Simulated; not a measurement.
# SePb3, PBE: a self-consistent calculation at fixed positions

Program: an electronic-structure code (development build), plane waves with its own PAW datasets. The cell is a known structure type with other elements put in, then strained and with its atoms displaced. It was generated, and needn't be a real material.

## Input

Lengths are in Å, energies in eV and positions fractional. Keys for the starting density, mixing and convergence are left out.

```yaml
crystal:
  lattice:
    - [4.706607, 0.071548, 0.061831]
    - [0.071548, 4.72581, -0.046925]
    - [0.061831, -0.046925, 4.662825]
  atoms:
    - { symbol: Se, position: [0.010454, 0.01882, 0.013848] }
    - { symbol: Pb, position: [0.982291, 0.473099, 0.506795] }
    - { symbol: Pb, position: [0.540982, 0.964076, 0.508713] }
    - { symbol: Pb, position: [0.494578, 0.505475, 0.977423] }
kpoints:
  mp_grid: { grid: [4, 4, 4], shift: [0.5, 0.0, 0.5] }
magnetization:
  spin_polarized: false
scf:
  occupations: { method: cold, width: 0.0251 }
  lower_state_search: "off"
hamiltonian:
  pseudopotentials: { kind: paw }
  xc: pbe
basis:
  ecutwfc: 420
```

## Result

- Free energy: -41187.8553 eV per cell, -10296.9638 eV per atom (its zero depends on the PAW datasets)
- Energy extrapolated to zero smearing: -41187.8552 eV per cell
- Valence electrons: 58
- k-points at the start of the run: 32
- Spin: not polarised

Electrons near each atom are the smooth valence density's integral over a sphere (radii in Å: Se 1.40, Pb 1.40). The spheres may overlap, only waves up to 11 Å⁻¹ are summed, and the values aren't ionic charges.

| Atom | Electrons |
|---|---|
| Se 1 | 14.88 |
| Pb 2 | 12.02 |
| Pb 3 | 12.02 |
| Pb 4 | 12.01 |

Long-wave Fourier components of the smooth valence density, as its integral over the cell times exp(-iG·r), in electrons:

| h k l | d, Å | Re | Im |
|---|---|---|---|
| 0 1 0 | 4.723 | 2.75 | -0.66 |
| 1 0 0 | 4.704 | 3.21 | 2.59 |
| 0 0 1 | 4.661 | 2.83 | 1.32 |
| 1 1 0 | 3.385 | 3.50 | -4.19 |
| 1 0 1 | 3.356 | 3.00 | -6.35 |
| 0 1 -1 | 3.352 | 3.67 | 0.54 |
| 0 1 1 | 3.284 | 3.28 | -3.58 |
| 1 -1 0 | 3.283 | 4.33 | 5.41 |
| 1 0 -1 | 3.267 | 3.40 | -1.77 |
| 1 1 1 | 2.745 | 29.9 | -0.79 |
| 1 1 -1 | 2.733 | 29.9 | 0.35 |
| 1 -1 1 | 2.727 | 29.1 | -3.05 |
| 1 -1 -1 | 2.643 | 28.6 | -1.86 |
| 0 2 0 | 2.362 | 24.5 | 1.73 |

This state isn't known to be the ground state.
